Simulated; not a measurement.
# Se4As4Nd4, PBE: a self-consistent calculation at fixed positions

Program: an electronic-structure code (development build), plane waves with its own PAW datasets. The cell is strained, with displaced atoms. It was generated, and needn't be a real material.

## Input

Lengths are in Å, energies in eV and positions fractional. Keys for the starting density, mixing and convergence are left out.

```yaml
crystal:
  lattice:
    - [4.04034, 0.014734, -0.115808]
    - [0.014736, 3.90678, -0.048884]
    - [-0.506324, -0.2137, 17.377479]
  atoms:
    - { symbol: Se, position: [0.235687, 0.75046, 0.182527] }
    - { symbol: Se, position: [0.248196, 0.736678, 0.683896] }
    - { symbol: Se, position: [0.734934, 0.240699, 0.812538] }
    - { symbol: Se, position: [0.756301, 0.237579, 0.315328] }
    - { symbol: As, position: [0.250257, 0.264352, 0.998196] }
    - { symbol: As, position: [0.255794, 0.224531, 0.503392] }
    - { symbol: As, position: [0.744238, 0.730928, 0.995086] }
    - { symbol: As, position: [0.741052, 0.772104, 0.497675] }
    - { symbol: Nd, position: [0.254137, 0.758263, 0.357689] }
    - { symbol: Nd, position: [0.256718, 0.757469, 0.859023] }
    - { symbol: Nd, position: [0.741928, 0.271987, 0.640525] }
    - { symbol: Nd, position: [0.728998, 0.234274, 0.138311] }
kpoints:
  mp_grid: { grid: [5, 5, 1], shift: [0.0, 0.5, 0.0] }
magnetization:
  spin_polarized: false
scf:
  occupations: { method: fermi_dirac }
  lower_state_search: "off"
hamiltonian:
  pseudopotentials: { kind: paw }
  xc: pbe
basis:
  ecutwfc: 420
```

## Result

- Free energy: -70635.6232 eV per cell, -5886.3019 eV per atom (its zero depends on the PAW datasets)
- Energy extrapolated to zero smearing: -70634.4792 eV per cell
- Valence electrons: 180
- k-points at the start of the run: 13
- Spin: not polarised

Electrons near each atom are the smooth valence density's integral over a sphere (radii in Å: Se 1.40, As 1.40, Nd 1.40). The spheres may overlap, only waves up to 11 Å⁻¹ are summed, and the values aren't ionic charges.

| Atom | Electrons |
|---|---|
| Se 1 | 15.16 |
| Se 2 | 15.16 |
| Se 3 | 15.15 |
| Se 4 | 15.16 |
| As 5 | 13.98 |
| As 6 | 13.98 |
| As 7 | 13.98 |
| As 8 | 13.97 |
| Nd 9 | 11.55 |
| Nd 10 | 11.56 |
| Nd 11 | 11.57 |
| Nd 12 | 11.54 |

Long-wave Fourier components of the smooth valence density, as its integral over the cell times exp(-iG·r), in electrons:

| h k l | d, Å | Re | Im |
|---|---|---|---|
| 0 0 1 | 17.352 | 0.10 | 0.94 |
| 0 0 2 | 8.676 | 5.56 | 0.13 |
| 0 0 3 | 5.784 | 0.49 | 0.74 |
| 0 0 4 | 4.338 | 9.89 | 0.63 |
| 1 0 0 | 4.035 | -3.20 | -0.11 |
| 1 0 -1 | 3.981 | -0.23 | 1.76 |
| 0 1 0 | 3.906 | 2.25 | 0.12 |
| 1 0 1 | 3.881 | -0.10 | -2.37 |
| 0 1 -1 | 3.831 | -4.62 | 3.03 |
| 0 1 1 | 3.791 | -3.86 | -2.63 |
| 1 0 -2 | 3.742 | 3.54 | 0.30 |
| 0 1 -2 | 3.595 | -2.64 | -2.72 |
| 1 0 2 | 3.581 | -7.01 | -0.72 |
| 0 1 2 | 3.529 | 3.74 | 3.01 |

This state isn't known to be the ground state.
